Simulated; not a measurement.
# K2La2Ti2O8, r2SCAN: a self-consistent calculation at fixed positions

Program: an electronic-structure code (development build), plane waves with its own PAW datasets. The cell is a slab in vacuum. It was generated, and needn't be a real material.

## Input

Lengths are in Å, energies in eV and positions fractional. Keys for the starting density, mixing and convergence are left out.

```yaml
crystal:
  lattice:
    - [14.001244, 0.0, 0.0]
    - [0.029772, -3.7483, 0.0]
    - [0.0, 0.0, 19.08855729]
  atoms:
    - { symbol: K, position: [0.601357, 0.216142, 0.44867116] }
    - { symbol: K, position: [0.40607, 0.718572, 0.55129415] }
    - { symbol: La, position: [0.891132, 0.271732, 0.4477192] }
    - { symbol: La, position: [0.106951, 0.7196, 0.55355764] }
    - { symbol: Ti, position: [0.741272, 0.717418, 0.55080524] }
    - { symbol: Ti, position: [0.258862, 0.232061, 0.44842828] }
    - { symbol: O, position: [0.776206, 0.231245, 0.55313245] }
    - { symbol: O, position: [0.774682, 0.735052, 0.45091572] }
    - { symbol: O, position: [0.225103, 0.754903, 0.45218058] }
    - { symbol: O, position: [0.235405, 0.195315, 0.55470705] }
    - { symbol: O, position: [0.395611, 0.248591, 0.45103748] }
    - { symbol: O, position: [0.611133, 0.727252, 0.5539923] }
    - { symbol: O, position: [0.066605, 0.254542, 0.44529295] }
    - { symbol: O, position: [0.929908, 0.745843, 0.54890638] }
kpoints:
  mp_grid: { grid: [2, 5, 1], shift: [0.5, 0.5, 0.0] }
magnetization:
  spin_polarized: false
scf:
  occupations: { method: fermi_dirac, width: 0.013 }
  lower_state_search: "off"
hamiltonian:
  pseudopotentials: { kind: paw }
  xc: r2scan
efield:
  axis: 3
  dipole_correction: true
basis:
  ecutwfc: 500
```

## Result

- Free energy: -25186.6649 eV per cell, -1799.0475 eV per atom (its zero depends on the PAW datasets)
- Energy extrapolated to zero smearing: -25186.6649 eV per cell
- Valence electrons: 112
- k-points at the start of the run: 5
- Spin: not polarised

Electrons near each atom are the smooth valence density's integral over a sphere (radii in Å: K 1.40, La 1.40, Ti 1.40, O 0.95). The spheres may overlap, only waves up to 11 Å⁻¹ are summed, and the values aren't ionic charges.

| Atom | Electrons |
|---|---|
| K 1 | 7.83 |
| K 2 | 7.85 |
| La 3 | 8.15 |
| La 4 | 8.09 |
| Ti 5 | 11.68 |
| Ti 6 | 11.38 |
| O 7 | 5.73 |
| O 8 | 5.68 |
| O 9 | 5.74 |
| O 10 | 5.61 |
| O 11 | 5.58 |
| O 12 | 5.63 |
| O 13 | 5.52 |
| O 14 | 5.54 |

Long-wave Fourier components of the smooth valence density, as its integral over the cell times exp(-iG·r), in electrons:

| h k l | d, Å | Re | Im |
|---|---|---|---|
| 0 0 1 | 19.089 | -105 | 0.41 |
| 1 0 0 | 14.001 | 5.60 | 0.68 |
| 1 0 1 | 11.290 | -9.18 | -1.03 |
| 1 0 -1 | 11.290 | -0.98 | -0.31 |
| 0 0 2 | 9.544 | 84.7 | -0.66 |
| 1 0 2 | 7.886 | 11.5 | 1.24 |
| 1 0 -2 | 7.886 | -4.10 | 0.01 |
| 2 0 0 | 7.000 | -24.0 | 0.76 |
| 2 0 1 | 6.572 | 24.6 | -1.29 |
| 2 0 -1 | 6.572 | 20.7 | -0.38 |
| 0 0 3 | 6.363 | -56.2 | 0.67 |
| 1 0 3 | 5.793 | -12.7 | -1.23 |
| 1 0 -3 | 5.793 | 8.79 | 0.15 |
| 2 0 2 | 5.645 | -22.0 | 1.79 |

This state isn't known to be the ground state.
